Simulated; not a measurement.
# OI3Mn, a composed functional: a self-consistent calculation at fixed positions

Program: an electronic-structure code (development build), plane waves with its own PAW datasets. The cell is a known structure type with other elements put in, then strained and with its atoms displaced. It was generated, and needn't be a real material.

## Input

Lengths are in Å, energies in eV and positions fractional. Keys for the starting density, mixing and convergence are left out.

```yaml
crystal:
  lattice:
    - [5.868887, 0.022924, 0.015132]
    - [0.022924, 5.904583, -0.016946]
    - [0.015132, -0.016946, 5.867475]
  atoms:
    - { symbol: O, position: [0.461074, 0.540404, 0.524492] }
    - { symbol: I, position: [0.985791, 0.525327, 0.477387] }
    - { symbol: I, position: [0.479341, 0.00958, 0.468128] }
    - { symbol: I, position: [0.480272, 0.546646, 0.998967] }
    - { symbol: Mn, position: [0.006639, 0.038425, 0.993666] }
kpoints:
  mp_grid: { grid: [3, 3, 3], shift: [0.5, 0.0, 0.5] }
magnetization:
  spin_polarized: false
scf:
  occupations: { method: methfessel_paxton, width: 0.0455 }
  lower_state_search: "off"
hamiltonian:
  pseudopotentials: { kind: paw }
  xc: { exchange: rpbe, correlation: lda }
basis:
  ecutwfc: 420
```

## Result

- Free energy: -27246.8124 eV per cell, -5449.3625 eV per atom (its zero depends on the PAW datasets)
- Energy extrapolated to zero smearing: -27246.8124 eV per cell
- Valence electrons: 72
- k-points at the start of the run: 14
- Spin: not polarised

Electrons near each atom are the smooth valence density's integral over a sphere (radii in Å: O 0.95, I 1.40, Mn 1.40). The spheres may overlap, only waves up to 11 Å⁻¹ are summed, and the values aren't ionic charges.

| Atom | Electrons |
|---|---|
| O 1 | 5.24 |
| I 2 | 14.93 |
| I 3 | 14.94 |
| I 4 | 14.92 |
| Mn 5 | 13.56 |

Long-wave Fourier components of the smooth valence density, as its integral over the cell times exp(-iG·r), in electrons:

| h k l | d, Å | Re | Im |
|---|---|---|---|
| 0 1 0 | 5.904 | -6.39 | 3.88 |
| 1 0 0 | 5.869 | -6.65 | -4.30 |
| 0 0 1 | 5.867 | -6.50 | -3.49 |
| 1 1 0 | 4.179 | 3.71 | -5.53 |
| 0 1 -1 | 4.174 | 4.28 | -0.51 |
| 1 0 1 | 4.160 | 4.08 | -0.07 |
| 0 1 1 | 4.150 | 4.30 | -2.84 |
| 1 -1 0 | 4.146 | 3.00 | 4.37 |
| 1 0 -1 | 4.139 | 4.00 | -0.69 |
| 1 1 -1 | 3.404 | 38.7 | -9.93 |
| 1 1 1 | 3.403 | 38.9 | 0.05 |
| 1 -1 1 | 3.398 | 37.0 | 14.1 |
| 1 -1 -1 | 3.374 | 39.3 | 4.40 |
| 0 2 0 | 2.952 | 40.5 | -16.6 |

This state isn't known to be the ground state.
